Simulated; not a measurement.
# NaO3Fe2, B3LYP: a self-consistent calculation at fixed positions

Program: an electronic-structure code (development build), plane waves with its own PAW datasets. The cell is strained, with displaced atoms. It was generated, and needn't be a real material.

## Input

Lengths are in Å, energies in eV and positions fractional. Keys for the starting density, mixing and convergence are left out.

```yaml
crystal:
  lattice:
    - [3.037521, 0.00589, 0.005337]
    - [-1.51366, 2.610302, -0.006572]
    - [0.013623, -0.011506, 7.801625]
  atoms:
    - { symbol: Na, position: [9.7e-05, 0.965542, 0.498341] }
    - { symbol: O, position: [0.321204, 0.68294, 0.669928] }
    - { symbol: O, position: [0.669549, 0.353916, 0.33105] }
    - { symbol: O, position: [0.032255, 0.982598, 0.998033] }
    - { symbol: Fe, position: [0.32414, 0.634636, 0.175736], spin: 4.0 }
    - { symbol: Fe, position: [0.689851, 0.329292, 0.828102], spin: -4.0 }
kpoints:
  mp_grid: { grid: [4, 4, 1], shift: [0, 0, 0] }
magnetization:
  spin_polarized: true
scf:
  occupations: { method: fermi_dirac }
hamiltonian:
  pseudopotentials: { kind: paw }
  xc: b3lyp
basis:
  ecutwfc: 420
```

## Result

The hybrid ran on the mesh above. Its free energy and density were then corrected to a 7×7×3 mesh, by adding the change that a BLYP run showed between the two meshes.

- Free energy: -12171.4935 eV per cell, -2028.5822 eV per atom (its zero depends on the PAW datasets)
- Valence electrons: 59
- k-points at the start of the run: 10
- Spin: collinear
- Total spin moment of the cell: about 0.0 μB

Electrons near each atom are the smooth valence density's integral over a sphere (radii in Å: Na 1.40, O 0.95, Fe 1.40). The spheres may overlap, only waves up to 11 Å⁻¹ are summed, and the values aren't ionic charges. The spin moments are the program's own, from other spheres that don't overlap.

| Atom | Electrons | Spin moment, μB |
|---|---|---|
| Na 1 | 8.97 | 0.00 |
| O 2 | 5.70 | -0.34 |
| O 3 | 5.72 | 0.33 |
| O 4 | 5.72 | 0.00 |
| Fe 5 | 15.28 | 3.70 |
| Fe 6 | 15.31 | -3.71 |

Long-wave Fourier components of the smooth valence density, as its integral over the cell times exp(-iG·r), in electrons:

| h k l | d, Å | Re | Im |
|---|---|---|---|
| 0 0 1 | 7.802 | 5.38 | -0.15 |
| 0 0 2 | 3.901 | -7.59 | 0.65 |
| 1 0 0 | 2.631 | -1.97 | -0.53 |
| 1 -1 0 | 2.622 | -4.74 | -1.57 |
| 0 1 0 | 2.613 | -5.79 | 0.90 |
| 0 0 3 | 2.600 | -14.5 | 0.63 |
| 1 0 1 | 2.494 | -14.5 | 0.53 |
| 1 0 -1 | 2.492 | 5.77 | -1.27 |
| 1 -1 1 | 2.489 | 4.36 | -2.17 |
| 1 -1 -1 | 2.482 | -14.3 | 4.19 |
| 0 1 -1 | 2.480 | -14.0 | -4.25 |
| 0 1 1 | 2.476 | 3.17 | 0.45 |
| 1 0 2 | 2.183 | -3.72 | 0.06 |
| 1 -1 2 | 2.180 | 33.5 | -4.41 |

This state isn't known to be the ground state. A hybrid can settle in a wrong state on a partly filled d or f shell, so these values are doubtful.
